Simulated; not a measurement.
# Tm4F12, PBE: a self-consistent calculation at fixed positions

Program: an electronic-structure code (development build), plane waves with its own PAW datasets. The cell is a slab in vacuum. It was generated, and needn't be a real material.

## Input

Lengths are in Å, energies in eV and positions fractional. Keys for the starting density, mixing and convergence are left out.

```yaml
crystal:
  lattice:
    - [6.870676, 0.0, 0.0]
    - [0.034047, -6.251668, 0.0]
    - [0.0, 0.0, 17.262235]
  atoms:
    - { symbol: Tm, position: [0.273742, 0.374775, 0.051264] }
    - { symbol: Tm, position: [0.747416, 0.130066, 0.169936] }
    - { symbol: Tm, position: [0.21002, 0.862281, 0.13877] }
    - { symbol: Tm, position: [0.727599, 0.627526, 0.008562] }
    - { symbol: F, position: [0.250541, 0.517292, 0.183582] }
    - { symbol: F, position: [0.734189, 0.980569, 0.041816] }
    - { symbol: F, position: [0.261994, 0.004403, 0.001744] }
    - { symbol: F, position: [0.747335, 0.48184, 0.128782] }
    - { symbol: F, position: [0.06537, 0.157228, 0.116947] }
    - { symbol: F, position: [0.931515, 0.340635, 0.246812] }
    - { symbol: F, position: [0.420529, 0.632501, 0.048748] }
    - { symbol: F, position: [0.566593, 0.846564, 0.18722] }
    - { symbol: F, position: [0.967705, 0.845959, 0.189352] }
    - { symbol: F, position: [0.031433, 0.65728, 0.061939] }
    - { symbol: F, position: [0.564554, 0.333048, 0.248993] }
    - { symbol: F, position: [0.421115, 0.17893, 0.124525] }
kpoints:
  mp_grid: { grid: [3, 3, 1], shift: [0.5, 0.5, 0.0] }
magnetization:
  spin_polarized: false
scf:
  occupations: { method: fermi_dirac }
  lower_state_search: "off"
hamiltonian:
  pseudopotentials: { kind: paw }
  xc: pbe
basis:
  ecutwfc: 420
```

## Result

- Free energy: -61359.2483 eV per cell, -3834.9530 eV per atom (its zero depends on the PAW datasets)
- Energy extrapolated to zero smearing: -61358.2027 eV per cell
- Valence electrons: 176
- k-points at the start of the run: 5
- Spin: not polarised

Electrons near each atom are the smooth valence density's integral over a sphere (radii in Å: Tm 1.40, F 0.96). The spheres may overlap, only waves up to 11 Å⁻¹ are summed, and the values aren't ionic charges.

| Atom | Electrons |
|---|---|
| Tm 1 | 21.18 |
| Tm 2 | 20.72 |
| Tm 3 | 21.08 |
| Tm 4 | 20.81 |
| F 5 | 6.60 |
| F 6 | 6.67 |
| F 7 | 6.65 |
| F 8 | 6.66 |
| F 9 | 6.76 |
| F 10 | 6.51 |
| F 11 | 6.82 |
| F 12 | 6.66 |
| F 13 | 6.78 |
| F 14 | 6.73 |
| F 15 | 6.51 |
| F 16 | 6.75 |

Long-wave Fourier components of the smooth valence density, as the integral over the cell of the density times exp(-iG·r), in electrons:

| h k l | d, Å | Re | Im |
|---|---|---|---|
| 0 0 1 | 17.262 | 119 | -100 |
| 0 0 2 | 8.631 | 18.8 | -103 |
| 1 0 0 | 6.871 | -1.19 | -0.41 |
| 1 0 1 | 6.383 | -1.14 | -10.5 |
| 1 0 -1 | 6.383 | -4.53 | -4.10 |
| 0 1 0 | 6.252 | -2.08 | 0.01 |
| 0 1 1 | 5.878 | -16.3 | 0.49 |
| 0 1 -1 | 5.878 | 3.84 | 18.7 |
| 0 0 3 | 5.754 | -20.5 | -39.0 |
| 1 0 2 | 5.375 | -18.8 | -16.1 |
| 1 0 -2 | 5.375 | 5.57 | -8.55 |
| 0 1 2 | 5.063 | -21.9 | 6.61 |
| 0 1 -2 | 5.063 | -19.1 | 30.7 |
| 1 1 0 | 4.636 | 7.75 | 6.23 |

This state isn't known to be the ground state. Spin polarisation was switched off, and a magnetic state may lie much lower.
